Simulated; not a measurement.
# Zn2P2Yb, PBE: a self-consistent calculation at fixed positions

Program: an electronic-structure code (development build), plane waves with its own PAW datasets. The cell is disordered. It was generated, and needn't be a real material.

## Input

Lengths are in Å, energies in eV and positions fractional. Keys for the starting density, mixing and convergence are left out.

```yaml
crystal:
  lattice:
    - [4.563759, 0.174064, 0.192058]
    - [-0.022307, 4.614783, 0.074204]
    - [0.909505, -0.006602, 4.678334]
  atoms:
    - { symbol: Zn, position: [0.45158, 0.125766, 0.92479] }
    - { symbol: Zn, position: [0.017226, 0.195521, 0.60501] }
    - { symbol: P, position: [0.129008, 0.553717, 0.129503] }
    - { symbol: P, position: [0.902654, 0.07924, 0.133125] }
    - { symbol: Yb, position: [0.534594, 0.628971, 0.510089] }
kpoints:
  mp_grid: { grid: [4, 4, 4], shift: [0.0, 0.5, 0.0] }
magnetization:
  spin_polarized: false
scf:
  occupations: { method: fermi_dirac }
  lower_state_search: "off"
hamiltonian:
  pseudopotentials: { kind: paw }
  xc: pbe
basis:
  ecutwfc: 420
```

## Result

- Free energy: -21944.9838 eV per cell, -4388.9968 eV per atom (its zero depends on the PAW datasets)
- Energy extrapolated to zero smearing: -21944.9144 eV per cell
- Valence electrons: 58
- k-points at the start of the run: 32
- Spin: not polarised

Electrons near each atom are the smooth valence density's integral over a sphere (radii in Å: Zn 1.40, P 1.39, Yb 1.40). The spheres may overlap, only waves up to 11 Å⁻¹ are summed, and the values aren't ionic charges.

| Atom | Electrons |
|---|---|
| Zn 1 | 11.36 |
| Zn 2 | 11.27 |
| P 3 | 4.49 |
| P 4 | 4.57 |
| Yb 5 | 22.04 |

Long-wave Fourier components of the smooth valence density, as its integral over the cell times exp(-iG·r), in electrons:

| h k l | d, Å | Re | Im |
|---|---|---|---|
| 0 0 1 | 4.636 | -14.5 | 7.29 |
| 0 1 0 | 4.613 | -3.45 | -2.79 |
| 1 0 0 | 4.444 | -14.1 | -0.34 |
| 1 0 1 | 3.659 | 6.56 | -8.19 |
| 0 1 1 | 3.279 | 21.9 | -7.62 |
| 0 1 -1 | 3.260 | 7.87 | -15.6 |
| 1 1 0 | 3.252 | 4.33 | -16.9 |
| 1 -1 0 | 3.151 | 12.9 | 12.2 |
| 1 1 1 | 2.910 | -10.4 | 22.4 |
| 1 0 -1 | 2.891 | 2.54 | -3.76 |
| 1 -1 1 | 2.825 | -19.9 | -17.9 |
| 1 1 -1 | 2.469 | -18.6 | 23.7 |
| 1 -1 -1 | 2.431 | -17.0 | -19.6 |
| 0 0 2 | 2.318 | 19.4 | -4.23 |

This state isn't known to be the ground state.
